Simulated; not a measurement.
# Se8P2Pt6, PBE: a self-consistent calculation at fixed positions

Program: an electronic-structure code (development build), plane waves with its own PAW datasets. The cell is a known structure type with other elements put in, then strained and with its atoms displaced. It was generated, and needn't be a real material.

## Input

Lengths are in Å, energies in eV and positions fractional. Keys for the starting density, mixing and convergence are left out.

```yaml
crystal:
  lattice:
    - [7.408884, -0.0109, -0.072214]
    - [-0.009441, 6.58297, 0.219542]
    - [-0.059911, 0.210279, 6.267804]
  atoms:
    - { symbol: Se, position: [0.498447, 0.342513, 0.117311] }
    - { symbol: Se, position: [0.993669, 0.649598, 0.667184] }
    - { symbol: Se, position: [0.243218, 0.149184, 0.652496] }
    - { symbol: Se, position: [0.247549, 0.883353, 0.146832] }
    - { symbol: Se, position: [0.728494, 0.123416, 0.65306] }
    - { symbol: Se, position: [0.739971, 0.845657, 0.119024] }
    - { symbol: P, position: [0.485991, 0.680922, 0.987578] }
    - { symbol: P, position: [0.972836, 0.35894, 0.476994] }
    - { symbol: Pt, position: [0.516272, 0.340645, 0.514926] }
    - { symbol: Pt, position: [0.014866, 0.653702, 0.041215] }
    - { symbol: Se, position: [0.505519, 0.684307, 0.598918] }
    - { symbol: Se, position: [0.988205, 0.290788, 0.156945] }
    - { symbol: Pt, position: [0.230378, 0.187085, 0.988171] }
    - { symbol: Pt, position: [0.228308, 0.805996, 0.451108] }
    - { symbol: Pt, position: [0.724327, 0.163932, 0.975605] }
    - { symbol: Pt, position: [0.742586, 0.839012, 0.461839] }
kpoints:
  mp_grid: { grid: [3, 3, 3], shift: [0.5, 0.0, 0.5] }
magnetization:
  spin_polarized: false
scf:
  occupations: { method: fermi_dirac }
  lower_state_search: "off"
hamiltonian:
  pseudopotentials: { kind: paw }
  xc: pbe
basis:
  ecutwfc: 420
```

## Result

- Free energy: -120391.7479 eV per cell, -7524.4842 eV per atom (its zero depends on the PAW datasets)
- Energy extrapolated to zero smearing: -120391.6116 eV per cell
- Valence electrons: 246
- k-points at the start of the run: 14
- Spin: not polarised

Electrons near each atom are the smooth valence density's integral over a sphere (radii in Å: Se 1.40, P 1.39, Pt 1.40). The spheres may overlap, only waves up to 11 Å⁻¹ are summed, and the values aren't ionic charges.

| Atom | Electrons |
|---|---|
| Se 1 | 15.52 |
| Se 2 | 15.40 |
| Se 3 | 15.47 |
| Se 4 | 16.61 |
| Se 5 | 16.14 |
| Se 6 | 15.91 |
| P 7 | 4.59 |
| P 8 | 4.77 |
| Pt 9 | 17.26 |
| Pt 10 | 17.20 |
| Se 11 | 15.68 |
| Se 12 | 15.79 |
| Pt 13 | 17.81 |
| Pt 14 | 17.75 |
| Pt 15 | 17.81 |
| Pt 16 | 17.66 |

Long-wave Fourier components of the smooth valence density, as its integral over the cell times exp(-iG·r), in electrons:

| h k l | d, Å | Re | Im |
|---|---|---|---|
| 1 0 0 | 7.408 | -1.26 | 2.41 |
| 0 1 0 | 6.572 | 18.4 | -1.05 |
| 0 0 1 | 6.256 | 2.92 | -6.28 |
| 1 -1 0 | 4.921 | -0.85 | -14.7 |
| 1 1 0 | 4.911 | -1.46 | 20.4 |
| 1 0 -1 | 4.826 | 26.2 | 2.78 |
| 1 0 1 | 4.735 | 18.2 | -7.90 |
| 0 1 1 | 4.691 | 13.5 | -28.1 |
| 0 1 -1 | 4.387 | -6.02 | -25.2 |
| 1 -1 -1 | 3.991 | -6.75 | -2.20 |
| 1 1 1 | 3.935 | -19.9 | -3.09 |
| 1 1 -1 | 3.795 | -3.88 | 8.37 |
| 1 -1 1 | 3.755 | -5.60 | -3.69 |
| 2 0 0 | 3.704 | -19.3 | -19.5 |

This state isn't known to be the ground state.
